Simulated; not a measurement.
# S2CuLa, PBEsol with spin-orbit coupling: a self-consistent calculation at fixed positions

Program: an electronic-structure code (development build), plane waves with its own PAW datasets. The cell is a known structure type with other elements put in, at an estimated volume. It was generated, and needn't be a real material.

## Input

Lengths are in Å, energies in eV and positions fractional. Keys for the starting density, mixing and convergence are left out.

```yaml
crystal:
  lattice:
    - [1.989525, 3.445955, 0.0]
    - [-1.989525, 3.445955, 0.0]
    - [0.0, 0.0, 6.499409]
  atoms:
    - { symbol: S, position: [0.3333, 0.3334, 0.776] }
    - { symbol: S, position: [0.6667, 0.6666, 0.2542] }
    - { symbol: Cu, position: [0.3333, 0.3334, 0.4126] }
    - { symbol: La, position: [0.0, 0.0, 0.0] }
kpoints:
  mp_grid: { grid: [5, 5, 3], shift: [0.0, 0.0, 0.5] }
magnetization:
  noncollinear: true
  spin_orbit: true
scf:
  occupations: { method: fermi_dirac, width: 0.1419 }
hamiltonian:
  pseudopotentials: { kind: paw_fr }
  xc: pbesol
basis:
  ecutwfc: 420
```

## Result

- Free energy: -14530.5730 eV per cell, -3632.6433 eV per atom (its zero depends on the PAW datasets)
- Energy extrapolated to zero smearing: -14530.5720 eV per cell
- Valence electrons: 42
- k-points at the start of the run: 24
- Spin: spinor wavefunctions, with every site's spin moment under 0.01 μB

Electrons near each atom are the smooth valence density's integral over a sphere (radii in Å: S 1.32, Cu 1.40, La 1.40). The spheres may overlap, only waves up to 11 Å⁻¹ are summed, and the values aren't ionic charges.

| Atom | Electrons |
|---|---|
| S 1 | 5.46 |
| S 2 | 5.43 |
| Cu 3 | 18.33 |
| La 4 | 8.34 |

Long-wave Fourier components of the smooth valence density, as the integral over the cell of the density times exp(-iG·r), in electrons:

| h k l | d, Å | Re | Im |
|---|---|---|---|
| 0 0 1 | 6.499 | -5.93 | -9.27 |
| 0 1 0 | 3.446 | -6.01 | -13.3 |
| 1 0 0 | 3.446 | -6.00 | -13.3 |
| 1 1 0 | 3.446 | -6.00 | 13.3 |
| 0 0 2 | 3.250 | 5.60 | 14.5 |
| 0 1 1 | 3.045 | 8.19 | 14.2 |
| 0 1 -1 | 3.045 | 12.1 | 6.53 |
| 1 0 1 | 3.045 | 8.19 | 14.2 |
| 1 0 -1 | 3.045 | 12.1 | 6.54 |
| 1 1 1 | 3.045 | 12.1 | -6.54 |
| 1 1 -1 | 3.045 | 8.19 | -14.2 |
| 0 1 2 | 2.364 | 11.5 | -11.1 |
| 0 1 -2 | 2.364 | -9.36 | 0.90 |
| 1 0 2 | 2.364 | 11.5 | -11.1 |

This state isn't known to be the ground state.
